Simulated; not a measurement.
# PdRb2Br6, r2SCAN: a self-consistent calculation at fixed positions

Program: an electronic-structure code (development build), plane waves with its own PAW datasets. The cell is strained, with displaced atoms. It was generated, and needn't be a real material.

## Input

Lengths are in Å, energies in eV and positions fractional. Keys for the starting density, mixing and convergence are left out.

```yaml
crystal:
  lattice:
    - [0.130393, 4.917654, 4.849793]
    - [5.054268, 0.151523, 4.828664]
    - [5.193408, 5.035665, 0.012382]
  atoms:
    - { symbol: Pd, position: [0.004883, 0.002496, 0.999779] }
    - { symbol: Rb, position: [0.258523, 0.258081, 0.231149] }
    - { symbol: Rb, position: [0.757187, 0.751745, 0.740616] }
    - { symbol: Br, position: [0.749086, 0.255841, 0.249448] }
    - { symbol: Br, position: [0.254425, 0.739442, 0.246904] }
    - { symbol: Br, position: [0.247069, 0.752002, 0.744575] }
    - { symbol: Br, position: [0.747975, 0.257113, 0.743822] }
    - { symbol: Br, position: [0.256824, 0.245603, 0.743714] }
    - { symbol: Br, position: [0.754286, 0.744305, 0.248067] }
kpoints:
  mp_grid: { grid: [3, 3, 3], shift: [0.0, 0.5, 0.5] }
magnetization:
  spin_polarized: false
scf:
  occupations: { method: fermi_dirac }
  lower_state_search: "off"
hamiltonian:
  pseudopotentials: { kind: paw }
  xc: r2scan
basis:
  ecutwfc: 500
```

## Result

- Free energy: -30308.4637 eV per cell, -3367.6071 eV per atom (its zero depends on the PAW datasets)
- Energy extrapolated to zero smearing: -30308.4484 eV per cell
- Valence electrons: 78
- k-points at the start of the run: 14
- Spin: not polarised

Electrons near each atom are the smooth valence density's integral over a sphere (radii in Å: Pd 1.40, Rb 1.40, Br 1.40). The spheres may overlap, only waves up to 11 Å⁻¹ are summed, and the values aren't ionic charges.

| Atom | Electrons |
|---|---|
| Pd 1 | 17.37 |
| Rb 2 | 7.48 |
| Rb 3 | 7.48 |
| Br 4 | 6.08 |
| Br 5 | 6.13 |
| Br 6 | 6.07 |
| Br 7 | 6.09 |
| Br 8 | 6.15 |
| Br 9 | 6.12 |

Long-wave Fourier components of the smooth valence density, as its integral over the cell times exp(-iG·r), in electrons:

| h k l | d, Å | Re | Im |
|---|---|---|---|
| 1 1 1 | 5.800 | 15.6 | -0.67 |
| 0 0 1 | 5.779 | 15.7 | 0.06 |
| 1 0 0 | 5.605 | 15.3 | -0.46 |
| 0 1 0 | 5.572 | 14.5 | -0.23 |
| 0 1 1 | 5.053 | 12.2 | 0.08 |
| 1 0 1 | 4.896 | 12.0 | -0.95 |
| 1 1 0 | 4.833 | 12.0 | 0.27 |
| 1 1 2 | 3.615 | 15.4 | 0.12 |
| 1 0 -1 | 3.496 | 15.1 | -1.54 |
| 1 2 1 | 3.489 | 15.1 | -0.96 |
| 2 1 1 | 3.451 | 15.0 | -1.33 |
| 0 1 -1 | 3.427 | 14.9 | -1.59 |
| 1 -1 0 | 3.425 | 15.0 | -0.96 |
| 1 2 2 | 3.072 | 12.7 | -0.64 |

This state isn't known to be the ground state.
